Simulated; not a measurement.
# Ga3Mg3Ce2V, a composed functional: a self-consistent calculation at fixed positions

Program: an electronic-structure code (development build), plane waves with its own PAW datasets. The cell is a crystal's, with a point defect. It was generated, and needn't be a real material.

## Input

Lengths are in Å, energies in eV and positions fractional. Keys for the starting density, mixing and convergence are left out.

```yaml
crystal:
  lattice:
    - [3.613005, 6.088578, -0.19966]
    - [-3.867294, 6.235391, -0.084567]
    - [-0.069542, -0.099152, 4.720701]
  atoms:
    - { symbol: Ga, position: [0.005692, 0.998059, 0.009665] }
    - { symbol: Ga, position: [0.334663, 0.329367, 0.49918] }
    - { symbol: Ga, position: [0.670401, 0.664237, 0.504951] }
    - { symbol: Mg, position: [0.74856, 0.250147, 0.524639] }
    - { symbol: Mg, position: [0.236129, 0.011713, 0.492601] }
    - { symbol: Mg, position: [0.004854, 0.763183, 0.5103] }
    - { symbol: Ce, position: [0.423182, 0.584069, 0.992952] }
    - { symbol: V, position: [0.587642, 0.991022, 0.012239] }
    - { symbol: Ce, position: [0.008552, 0.427696, 0.003243] }
kpoints:
  mp_grid: { grid: [3, 3, 4], shift: [0.0, 0.0, 0.5] }
magnetization:
  spin_polarized: false
scf:
  occupations: { method: fermi_dirac }
  lower_state_search: "off"
hamiltonian:
  pseudopotentials: { kind: paw }
  xc: { exchange: rpw86, correlation: pbe }
basis:
  ecutwfc: 420
```

## Result

- Free energy: -33442.5043 eV per cell, -3715.8338 eV per atom (its zero depends on the PAW datasets)
- Energy extrapolated to zero smearing: -33442.1359 eV per cell
- Valence electrons: 106
- k-points at the start of the run: 18
- Spin: not polarised

Electrons near each atom are the smooth valence density's integral over a sphere (radii in Å: Ga 1.40, Mg 1.40, Ce 1.40, V 1.40). The spheres may overlap, only waves up to 11 Å⁻¹ are summed, and the values aren't ionic charges.

| Atom | Electrons |
|---|---|
| Ga 1 | 12.01 |
| Ga 2 | 12.05 |
| Ga 3 | 12.01 |
| Mg 4 | 8.96 |
| Mg 5 | 8.96 |
| Mg 6 | 8.95 |
| Ce 7 | 9.32 |
| V 8 | 11.54 |
| Ce 9 | 9.31 |

Long-wave Fourier components of the smooth valence density, as its integral over the cell times exp(-iG·r), in electrons:

| h k l | d, Å | Re | Im |
|---|---|---|---|
| 0 1 0 | 6.508 | 4.70 | 0.49 |
| 1 0 0 | 6.274 | 1.02 | 0.69 |
| 1 1 0 | 6.154 | 0.41 | 1.08 |
| 0 0 1 | 4.715 | -9.98 | 0.45 |
| 1 0 -1 | 3.862 | 5.88 | 1.56 |
| 1 1 -1 | 3.827 | 4.26 | 0.01 |
| 0 1 1 | 3.825 | 10.6 | -0.15 |
| 0 1 -1 | 3.812 | 10.2 | 3.80 |
| 1 -1 0 | 3.736 | 14.5 | -3.02 |
| 1 0 1 | 3.683 | 2.97 | 1.55 |
| 1 1 1 | 3.664 | 3.66 | 3.15 |
| 1 2 0 | 3.660 | 12.7 | -1.68 |
| 2 1 0 | 3.535 | 17.0 | 1.13 |
| 0 2 0 | 3.254 | 6.78 | 0.56 |

This state isn't known to be the ground state.
